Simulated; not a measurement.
# BiAgCs2Br6, PBE: a self-consistent calculation at fixed positions

Program: an electronic-structure code (development build), plane waves with its own PAW datasets. The cell is a slab in vacuum. It was generated, and needn't be a real material.

## Input

Lengths are in Å, energies in eV and positions fractional. Keys for the starting density, mixing and convergence are left out.

```yaml
crystal:
  lattice:
    - [8.008716, 0.0, 0.0]
    - [3.646287, 6.666143, 0.0]
    - [0.0, 0.0, 15.264717]
  atoms:
    - { symbol: Bi, position: [0.160061, 0.121834, 0.157678] }
    - { symbol: Ag, position: [0.788615, 0.790401, 0.364643] }
    - { symbol: Cs, position: [0.465782, 0.450866, 0.264662] }
    - { symbol: Cs, position: [0.780459, 0.78237, 0.049551] }
    - { symbol: Br, position: [0.286351, 0.294894, 0.05089] }
    - { symbol: Br, position: [0.776541, 0.294423, 0.047456] }
    - { symbol: Br, position: [0.961451, 0.956371, 0.257899] }
    - { symbol: Br, position: [0.489062, 0.94194, 0.269139] }
    - { symbol: Br, position: [0.951199, 0.457149, 0.261596] }
    - { symbol: Br, position: [0.275882, 0.797519, 0.05015] }
kpoints:
  mp_grid: { grid: [3, 3, 1], shift: [0.0, 0.0, 0.0] }
magnetization:
  spin_polarized: false
scf:
  occupations: { method: fermi_dirac }
  lower_state_search: "off"
hamiltonian:
  pseudopotentials: { kind: paw }
  xc: pbe
basis:
  ecutwfc: 420
```

## Result

- Free energy: -48037.3438 eV per cell, -4803.7344 eV per atom (its zero depends on the PAW datasets)
- Energy extrapolated to zero smearing: -48037.3436 eV per cell
- Valence electrons: 94
- k-points at the start of the run: 5
- Spin: not polarised

Electrons near each atom are the smooth valence density's integral over a sphere (radii in Å: Bi 1.40, Ag 1.40, Cs 1.40, Br 1.40). The spheres may overlap, only waves up to 11 Å⁻¹ are summed, and the values aren't ionic charges.

| Atom | Electrons |
|---|---|
| Bi 1 | 12.67 |
| Ag 2 | 17.88 |
| Cs 3 | 6.67 |
| Cs 4 | 6.67 |
| Br 5 | 6.10 |
| Br 6 | 6.01 |
| Br 7 | 6.08 |
| Br 8 | 6.12 |
| Br 9 | 6.10 |
| Br 10 | 6.06 |

Long-wave Fourier components of the smooth valence density, as its integral over the cell times exp(-iG·r), in electrons:

| h k l | d, Å | Re | Im |
|---|---|---|---|
| 0 0 1 | 15.265 | 20.9 | -63.8 |
| 0 0 2 | 7.632 | -12.0 | -5.36 |
| 1 0 0 | 7.026 | 9.93 | 8.40 |
| 1 1 0 | 6.701 | -17.5 | -3.41 |
| 0 1 0 | 6.666 | 12.4 | 8.79 |
| 1 0 1 | 6.383 | 6.72 | -23.4 |
| 1 0 -1 | 6.383 | -3.69 | -8.08 |
| 1 1 1 | 6.136 | 4.89 | 1.26 |
| 1 1 -1 | 6.136 | 11.4 | -24.5 |
| 0 1 1 | 6.109 | 7.52 | -24.4 |
| 0 1 -1 | 6.109 | -3.75 | -5.01 |
| 1 0 2 | 5.169 | -26.6 | -1.44 |
| 1 0 -2 | 5.169 | 22.0 | 3.92 |
| 0 0 3 | 5.088 | 20.6 | -7.45 |

This state isn't known to be the ground state.
